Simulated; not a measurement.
# CeIn5Co, PBE: a self-consistent calculation at fixed positions

Program: an electronic-structure code (development build), plane waves with its own PAW datasets. The cell matches entry 1524640 of the Crystallography Open Database, at 0.987 times its volume per atom.

## Input

Lengths are in Å, energies in eV and positions fractional. Keys for the starting density, mixing and convergence are left out.

```yaml
crystal:
  lattice:
    - [4.580953, 0.0, 0.0]
    - [0.0, 4.580953, 0.0]
    - [0.0, 0.0, 7.507148]
  atoms:
    - { symbol: Ce, position: [0.0, 0.0, 0.0] }
    - { symbol: In, position: [0.0, 0.5, 0.3103] }
    - { symbol: In, position: [0.5, 0.0, 0.3103] }
    - { symbol: In, position: [0.0, 0.5, 0.6897] }
    - { symbol: In, position: [0.5, 0.0, 0.6897] }
    - { symbol: Co, position: [0.0, 0.0, 0.5] }
    - { symbol: In, position: [0.5, 0.5, 0.0] }
kpoints:
  mp_grid: { grid: [4, 4, 3], shift: [0.5, 0.5, 0.0] }
magnetization:
  spin_polarized: false
scf:
  occupations: { method: fermi_dirac }
  lower_state_search: "off"
hamiltonian:
  pseudopotentials: { kind: paw }
  xc: pbe
basis:
  ecutwfc: 420
```

## Result

- Free energy: -39692.8798 eV per cell, -5670.4114 eV per atom (its zero depends on the PAW datasets)
- Energy extrapolated to zero smearing: -39692.7578 eV per cell
- Valence electrons: 94
- k-points at the start of the run: 6
- Spin: not polarised

Electrons near each atom are the smooth valence density's integral over a sphere (radii in Å: Ce 1.40, In 1.40, Co 1.39). The spheres may overlap, only waves up to 11 Å⁻¹ are summed, and the values aren't ionic charges.

| Atom | Electrons |
|---|---|
| Ce 1 | 9.42 |
| In 2 | 11.55 |
| In 3 | 11.55 |
| In 4 | 11.55 |
| In 5 | 11.55 |
| Co 6 | 16.66 |
| In 7 | 11.54 |

Long-wave Fourier components of the smooth valence density, as its integral over the cell times exp(-iG·r), in electrons:

| h k l | d, Å | Re | Im |
|---|---|---|---|
| 0 0 1 | 7.507 | -11.6 | 0.00 |
| 0 1 0 | 4.581 | 12.6 | 0.00 |
| 1 0 0 | 4.581 | 12.6 | 0.00 |
| 0 1 1 | 3.910 | -16.8 | 0.00 |
| 0 1 -1 | 3.910 | -16.8 | 0.00 |
| 1 0 1 | 3.910 | -16.8 | 0.00 |
| 1 0 -1 | 3.910 | -16.8 | 0.00 |
| 0 0 2 | 3.754 | 3.26 | 0.00 |
| 1 1 0 | 3.239 | -6.01 | 0.00 |
| 1 -1 0 | 3.239 | -6.01 | 0.00 |
| 1 1 1 | 2.974 | 10.4 | 0.00 |
| 1 1 -1 | 2.974 | 10.4 | 0.00 |
| 1 -1 1 | 2.974 | 10.4 | 0.00 |
| 1 -1 -1 | 2.974 | 10.4 | 0.00 |

This state isn't known to be the ground state.
